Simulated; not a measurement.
# Sb2F6, a composed functional: a self-consistent calculation at fixed positions

Program: an electronic-structure code (development build), plane waves with its own PAW datasets. The cell is strained, with displaced atoms. It was generated, and needn't be a real material.

## Input

Lengths are in Å, energies in eV and positions fractional. Keys for the starting density, mixing and convergence are left out.

```yaml
crystal:
  lattice:
    - [2.426651, 3.643808, -0.001806]
    - [2.428445, -3.644998, 0.019474]
    - [-0.025913, 0.02071, -7.116793]
  atoms:
    - { symbol: Sb, position: [0.239333, 0.782319, 0.754515] }
    - { symbol: Sb, position: [0.786954, 0.209909, 0.279753] }
    - { symbol: F, position: [0.590019, 0.712148, 0.755191] }
    - { symbol: F, position: [0.709393, 0.613219, 0.262553] }
    - { symbol: F, position: [0.015701, 0.440268, 0.938068] }
    - { symbol: F, position: [0.048991, 0.441679, 0.563438] }
    - { symbol: F, position: [0.450596, 0.05326, 0.070755] }
    - { symbol: F, position: [0.45406, 0.082444, 0.445382] }
kpoints:
  mp_grid: { grid: [5, 5, 3], shift: [0.5, 0.5, 0.0] }
magnetization:
  spin_polarized: false
scf:
  occupations: { method: fermi_dirac }
  lower_state_search: "off"
hamiltonian:
  pseudopotentials: { kind: paw }
  xc: { exchange: b88, correlation: pbe }
basis:
  ecutwfc: 420
```

## Result

- Free energy: -17868.9363 eV per cell, -2233.6170 eV per atom (its zero depends on the PAW datasets)
- Energy extrapolated to zero smearing: -17868.9363 eV per cell
- Valence electrons: 72
- k-points at the start of the run: 38
- Spin: not polarised

Electrons near each atom are the smooth valence density's integral over a sphere (radii in Å: Sb 1.40, F 0.96). The spheres may overlap, only waves up to 11 Å⁻¹ are summed, and the values aren't ionic charges.

| Atom | Electrons |
|---|---|
| Sb 1 | 14.09 |
| Sb 2 | 13.62 |
| F 3 | 6.92 |
| F 4 | 6.76 |
| F 5 | 6.74 |
| F 6 | 6.77 |
| F 7 | 6.72 |
| F 8 | 6.84 |

Long-wave Fourier components of the smooth valence density, as the integral over the cell of the density times exp(-iG·r), in electrons:

| h k l | d, Å | Re | Im |
|---|---|---|---|
| 0 0 1 | 7.117 | -2.51 | 0.21 |
| 0 1 0 | 4.042 | -1.54 | 0.47 |
| 1 0 0 | 4.040 | -3.18 | 2.75 |
| 1 -1 0 | 3.644 | -28.0 | 1.20 |
| 0 0 2 | 3.558 | -14.2 | 4.51 |
| 0 1 -1 | 3.528 | 21.1 | 8.41 |
| 1 0 -1 | 3.518 | -21.2 | -4.93 |
| 1 0 1 | 3.509 | 21.2 | 2.30 |
| 0 1 1 | 3.500 | -20.7 | -2.72 |
| 1 -1 1 | 3.252 | -5.40 | -2.46 |
| 1 -1 -1 | 3.236 | 5.44 | 1.26 |
| 0 1 -2 | 2.683 | -0.79 | -13.8 |
| 1 0 -2 | 2.674 | 7.71 | -11.4 |
| 1 0 2 | 2.666 | -1.13 | -9.34 |

This state isn't known to be the ground state.
